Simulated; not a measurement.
# Au2Cl6Cs2, a composed functional: a self-consistent calculation at fixed positions

Program: an electronic-structure code (development build), plane waves with its own PAW datasets. The cell is strained, with displaced atoms. It was generated, and needn't be a real material.

## Input

Lengths are in Å, energies in eV and positions fractional. Keys for the starting density, mixing and convergence are left out.

```yaml
crystal:
  lattice:
    - [-0.012128, 6.9587, 0.014848]
    - [7.294915, -0.012128, 0.061177]
    - [3.596909, 3.462489, -5.232505]
  atoms:
    - { symbol: Au, position: [0.50173, 0.499282, 0.004532] }
    - { symbol: Cl, position: [0.22444, 0.198865, 0.549648] }
    - { symbol: Cl, position: [0.770171, 0.807215, 0.426418] }
    - { symbol: Cs, position: [0.778659, 0.221766, 0.435332] }
    - { symbol: Cs, position: [0.258836, 0.738538, 0.541267] }
    - { symbol: Cl, position: [0.292514, 0.263961, 0.000581] }
    - { symbol: Cl, position: [0.258717, 0.751002, 0.966163] }
    - { symbol: Cl, position: [0.624142, 0.721864, 0.035] }
    - { symbol: Cl, position: [0.731071, 0.320391, 0.97735] }
    - { symbol: Au, position: [0.005213, 0.995386, 0.986137] }
kpoints:
  mp_grid: { grid: [3, 3, 4], shift: [0.5, 0.5, 0.5] }
magnetization:
  spin_polarized: false
scf:
  occupations: { method: fermi_dirac }
  lower_state_search: "off"
hamiltonian:
  pseudopotentials: { kind: paw }
  xc:
    exchange: { pbe: { weight: 1.0, kappa: 0.856, mu: 0.2738 } }
    correlation: lyp
basis:
  ecutwfc: 420
```

## Result

- Free energy: -44444.6949 eV per cell, -4444.4695 eV per atom (its zero depends on the PAW datasets)
- Energy extrapolated to zero smearing: -44444.6942 eV per cell
- Valence electrons: 98
- k-points at the start of the run: 18
- Spin: not polarised

Electrons near each atom are the smooth valence density's integral over a sphere (radii in Å: Au 1.40, Cl 1.28, Cs 1.40). The spheres may overlap, only waves up to 11 Å⁻¹ are summed, and the values aren't ionic charges.

| Atom | Electrons |
|---|---|
| Au 1 | 18.62 |
| Cl 2 | 6.31 |
| Cl 3 | 6.31 |
| Cs 4 | 6.71 |
| Cs 5 | 6.71 |
| Cl 6 | 6.34 |
| Cl 7 | 6.28 |
| Cl 8 | 6.71 |
| Cl 9 | 6.54 |
| Au 10 | 17.88 |

Long-wave Fourier components of the smooth valence density, as the integral over the cell of the density times exp(-iG·r), in electrons:

| h k l | d, Å | Re | Im |
|---|---|---|---|
| 0 1 0 | 6.046 | 0.70 | 0.92 |
| 0 1 1 | 5.951 | -7.47 | 1.53 |
| 1 0 0 | 5.819 | -4.13 | -2.01 |
| 1 0 1 | 5.796 | 1.04 | 0.77 |
| 0 0 1 | 5.270 | 32.1 | 0.05 |
| 1 -1 0 | 5.044 | 30.7 | 1.49 |
| 1 1 1 | 5.026 | 32.8 | -1.27 |
| 1 1 0 | 3.664 | 29.3 | -3.84 |
| 1 -1 1 | 3.659 | 28.2 | -5.15 |
| 0 2 1 | 3.647 | 26.0 | 6.69 |
| 1 -1 -1 | 3.628 | 24.0 | -1.97 |
| 1 1 2 | 3.611 | 25.0 | 1.93 |
| 2 0 1 | 3.479 | 29.2 | -4.61 |
| 0 1 -1 | 3.186 | -6.16 | -0.27 |

This state isn't known to be the ground state.
